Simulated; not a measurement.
# GaNiF6, PBE +U: a self-consistent calculation at fixed positions

Program: an electronic-structure code (development build), plane waves with its own PAW datasets. The cell is a known structure type with other elements put in, then strained and with its atoms displaced. It was generated, and needn't be a real material.

## Input

Lengths are in Å, energies in eV and positions fractional. Keys for the starting density, mixing and convergence are left out.

```yaml
crystal:
  lattice:
    - [2.438879, 4.251952, 0.004153]
    - [-2.460479, 4.264423, -0.021974]
    - [0.030602, -2.848004, 4.368094]
  atoms:
    - { symbol: Ga, position: [0.454427, 0.534007, 0.491732] }
    - { symbol: Ni, position: [0.952571, 0.036789, 0.002655] }
    - { symbol: F, position: [0.240611, 0.598592, 0.738029] }
    - { symbol: F, position: [0.913551, 0.200968, 0.77701] }
    - { symbol: F, position: [0.608361, 0.911504, 0.76893] }
    - { symbol: F, position: [0.7559, 0.408907, 0.237348] }
    - { symbol: F, position: [0.127015, 0.749756, 0.216664] }
    - { symbol: F, position: [0.385465, 0.085841, 0.192555] }
kpoints:
  mp_grid: { grid: [5, 5, 4], shift: [0.5, 0.5, 0.0] }
magnetization:
  spin_polarized: true
scf:
  occupations: { method: fermi_dirac }
hamiltonian:
  pseudopotentials: { kind: paw }
  xc: pbe
  hubbard:
    projectors: all-electron-ortho-atomic
    sites: [{ species: Ni, l: d, u_eff: 3.43 }]
basis:
  ecutwfc: 420
```

## Result

- Free energy: -14469.4846 eV per cell, -1808.6856 eV per atom (its zero depends on the PAW datasets)
- Energy extrapolated to zero smearing: -14469.4836 eV per cell
- Valence electrons: 73
- k-points at the start of the run: 51
- Spin: collinear
- Total spin moment of the cell: about 1.0 μB

Electrons near each atom are the smooth valence density's integral over a sphere (radii in Å: Ga 1.40, Ni 1.38, F 0.96). The spheres may overlap, only waves up to 11 Å⁻¹ are summed, and the values aren't ionic charges. The spin moments are the program's own, from other spheres that don't overlap.

| Atom | Electrons | Spin moment, μB |
|---|---|---|
| Ga 1 | 12.53 | 0.00 |
| Ni 2 | 19.76 | 0.77 |
| F 3 | 6.71 | 0.03 |
| F 4 | 6.79 | -0.03 |
| F 5 | 6.76 | 0.03 |
| F 6 | 6.77 | 0.07 |
| F 7 | 6.77 | -0.01 |
| F 8 | 6.68 | 0.03 |

Eigenvalues of the Hubbard occupation matrices (spin up; spin down):

- Ni 2 3d: 0.43 0.99 1.00 1.00 1.00; 0.24 0.35 0.99 1.00 1.00

Long-wave Fourier components of the smooth valence density, as its integral over the cell times exp(-iG·r), in electrons:

| h k l | d, Å | Re | Im |
|---|---|---|---|
| 0 0 1 | 4.362 | 10.2 | -0.41 |
| 1 1 -1 | 4.054 | 7.70 | 0.09 |
| 1 0 0 | 4.040 | 5.20 | 0.05 |
| 0 1 0 | 4.034 | 6.77 | -0.63 |
| 0 1 -1 | 3.586 | 27.1 | -8.67 |
| 1 1 0 | 3.562 | 26.8 | 1.52 |
| 1 0 -1 | 3.545 | 25.0 | 5.59 |
| 1 1 -2 | 2.599 | 15.3 | -0.04 |
| 1 0 1 | 2.599 | 17.0 | 6.43 |
| 0 1 1 | 2.580 | 21.2 | -3.34 |
| 1 2 -1 | 2.462 | 1.39 | -3.85 |
| 2 1 -1 | 2.451 | 9.74 | 7.55 |
| 1 -1 0 | 2.450 | 4.04 | 11.0 |
| 0 1 -2 | 2.241 | 2.18 | -0.69 |

This state isn't known to be the ground state.
